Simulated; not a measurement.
# Sm2Hg2, LDA: a self-consistent calculation at fixed positions

Program: an electronic-structure code (development build), plane waves with its own PAW datasets. The cell is a known structure type with other elements put in, at an estimated volume. It was generated, and needn't be a real material.

## Input

Lengths are in Å, energies in eV and positions fractional. Keys for the starting density, mixing and convergence are left out.

```yaml
crystal:
  lattice:
    - [3.9389523, 0.0, 0.0]
    - [1.96947615, -5.83288739, 0.0]
    - [0.0, 0.0, -4.94257639]
  atoms:
    - { symbol: Sm, position: [0.135, 0.73, 0.75], spin: 5, spin_axis: [1.0, 0.0, 0.0] }
    - { symbol: Sm, position: [0.865, 0.27, 0.25], spin: 5, spin_axis: [1.0, 0.0, 0.0] }
    - { symbol: Hg, position: [0.435, 0.13, 0.75] }
    - { symbol: Hg, position: [0.565, 0.87, 0.25] }
kpoints:
  mp_grid: { grid: [5, 3, 4], shift: [0.0, 0.0, 0.0] }
magnetization:
  noncollinear: true
  spin_orbit: false
  spin_spiral: { q: [0.0, 0.0, 0.5] }
scf:
  occupations: { method: methfessel_paxton, width: 0.2572 }
hamiltonian:
  pseudopotentials: { kind: paw }
  xc: lda
basis:
  ecutwfc: 420
```

## Result

- Free energy: -43143.4551 eV per cell, -10785.8638 eV per atom (its zero depends on the PAW datasets)
- Energy extrapolated to zero smearing: -43143.4246 eV per cell
- Valence electrons: 72
- k-points at the start of the run: 24
- Spin: spinor wavefunctions

Electrons near each atom are the smooth valence density's integral over a sphere (radii in Å: Sm 1.40, Hg 1.40). The spheres may overlap, only waves up to 11 Å⁻¹ are summed, and the values aren't ionic charges. The spin moments are the program's own, under a smooth weight round each atom that overlaps its neighbours', so an atom can show some of a neighbour's spin and they needn't add up to the total. Each is in the spiral's frame at its atom.

| Atom | Electrons | Spin moment (x, y, z), μB |
|---|---|---|
| Sm 1 | 13.76 | 5.38, 0.00, 0.00 |
| Sm 2 | 13.76 | 5.38, 0.00, 0.00 |
| Hg 3 | 18.74 | 0.01, 0.00, 0.00 |
| Hg 4 | 18.74 | 0.01, 0.00, 0.00 |

Long-wave Fourier components of the smooth valence density, as its integral over the cell times exp(-iG·r), in electrons:

| h k l | d, Å | Re | Im |
|---|---|---|---|
| 0 1 0 | 5.833 | 20.7 | 0.00 |
| 0 1 1 | 3.771 | 0.56 | 0.00 |
| 0 1 -1 | 3.771 | -0.56 | 0.00 |
| 1 0 0 | 3.732 | -12.9 | 0.00 |
| 1 1 0 | 3.732 | -12.9 | 0.00 |
| 1 0 1 | 2.978 | 22.9 | 0.00 |
| 1 0 -1 | 2.978 | -22.9 | 0.00 |
| 1 1 1 | 2.978 | -22.9 | 0.00 |
| 1 1 -1 | 2.978 | 22.9 | 0.00 |
| 0 2 0 | 2.916 | -18.1 | 0.00 |
| 1 2 0 | 2.767 | -21.3 | 0.00 |
| 1 -1 0 | 2.767 | -21.3 | 0.00 |
| 0 2 1 | 2.512 | 24.4 | 0.00 |
| 0 2 -1 | 2.512 | -24.4 | 0.00 |

This state isn't known to be the ground state. An open f shell has many self-consistent states, and a run often ends in a higher one.
